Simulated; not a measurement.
# S6Tl6B2, r2SCAN: a self-consistent calculation at fixed positions

Program: an electronic-structure code (development build), plane waves with its own PAW datasets. The cell is a slab in vacuum. It was generated, and needn't be a real material.

## Input

Lengths are in Å, energies in eV and positions fractional. Keys for the starting density, mixing and convergence are left out.

```yaml
crystal:
  lattice:
    - [6.93347, 0.0, 0.0]
    - [-0.354419, -9.654711, 0.0]
    - [0.0, 0.0, 14.47774]
  atoms:
    - { symbol: S, position: [0.420412, 0.248263, 0.068889] }
    - { symbol: S, position: [0.466745, 0.747351, 0.323509] }
    - { symbol: Tl, position: [0.295892, 0.555347, 0.08665] }
    - { symbol: Tl, position: [0.586955, 0.051219, 0.304642] }
    - { symbol: Tl, position: [0.581654, 0.450244, 0.301319] }
    - { symbol: Tl, position: [0.308895, 0.949897, 0.091796] }
    - { symbol: B, position: [0.153045, 0.252416, 0.349267] }
    - { symbol: B, position: [0.732237, 0.750042, 0.040838] }
    - { symbol: S, position: [0.087082, 0.08973, 0.289703] }
    - { symbol: S, position: [0.799869, 0.582599, 0.100788] }
    - { symbol: S, position: [0.800506, 0.918034, 0.098376] }
    - { symbol: S, position: [0.081085, 0.414224, 0.293561] }
    - { symbol: Tl, position: [0.939966, 0.250986, 0.126773] }
    - { symbol: Tl, position: [0.952233, 0.752628, 0.262335] }
kpoints:
  mp_grid: { grid: [3, 2, 1], shift: [0.5, 0.0, 0.0] }
magnetization:
  spin_polarized: false
scf:
  occupations: { method: fermi_dirac }
  lower_state_search: "off"
hamiltonian:
  pseudopotentials: { kind: paw }
  xc: r2scan
basis:
  ecutwfc: 500
```

## Result

- Free energy: -74497.7687 eV per cell, -5321.2692 eV per atom (its zero depends on the PAW datasets)
- Energy extrapolated to zero smearing: -74497.6909 eV per cell
- Valence electrons: 120
- k-points at the start of the run: 4
- Spin: not polarised

Electrons near each atom are the smooth valence density's integral over a sphere (radii in Å: S 1.32, Tl 1.40, B 1.15). The spheres may overlap, only waves up to 11 Å⁻¹ are summed, and the values aren't ionic charges.

| Atom | Electrons |
|---|---|
| S 1 | 5.03 |
| S 2 | 5.04 |
| Tl 3 | 11.11 |
| Tl 4 | 11.11 |
| Tl 5 | 11.12 |
| Tl 6 | 11.12 |
| B 7 | 2.73 |
| B 8 | 2.60 |
| S 9 | 5.34 |
| S 10 | 5.27 |
| S 11 | 5.30 |
| S 12 | 5.33 |
| Tl 13 | 11.12 |
| Tl 14 | 11.11 |

Long-wave Fourier components of the smooth valence density, as its integral over the cell times exp(-iG·r), in electrons:

| h k l | d, Å | Re | Im |
|---|---|---|---|
| 0 0 1 | 14.478 | 31.1 | -87.3 |
| 0 1 0 | 9.655 | 0.08 | -0.01 |
| 0 1 1 | 8.033 | -0.68 | 1.65 |
| 0 1 -1 | 8.033 | 0.60 | 2.08 |
| 0 0 2 | 7.239 | -23.7 | -19.4 |
| 1 0 0 | 6.929 | -2.13 | -1.06 |
| 1 0 1 | 6.250 | 6.91 | -8.50 |
| 1 0 -1 | 6.250 | 0.57 | -6.78 |
| 0 1 2 | 5.792 | 0.49 | 0.12 |
| 0 1 -2 | 5.792 | -0.98 | 0.72 |
| 1 -1 0 | 5.730 | 1.38 | 1.55 |
| 1 1 0 | 5.534 | -2.50 | -0.82 |
| 1 -1 1 | 5.328 | -1.34 | 1.52 |
| 1 -1 -1 | 5.328 | -0.81 | 2.93 |

This state isn't known to be the ground state.
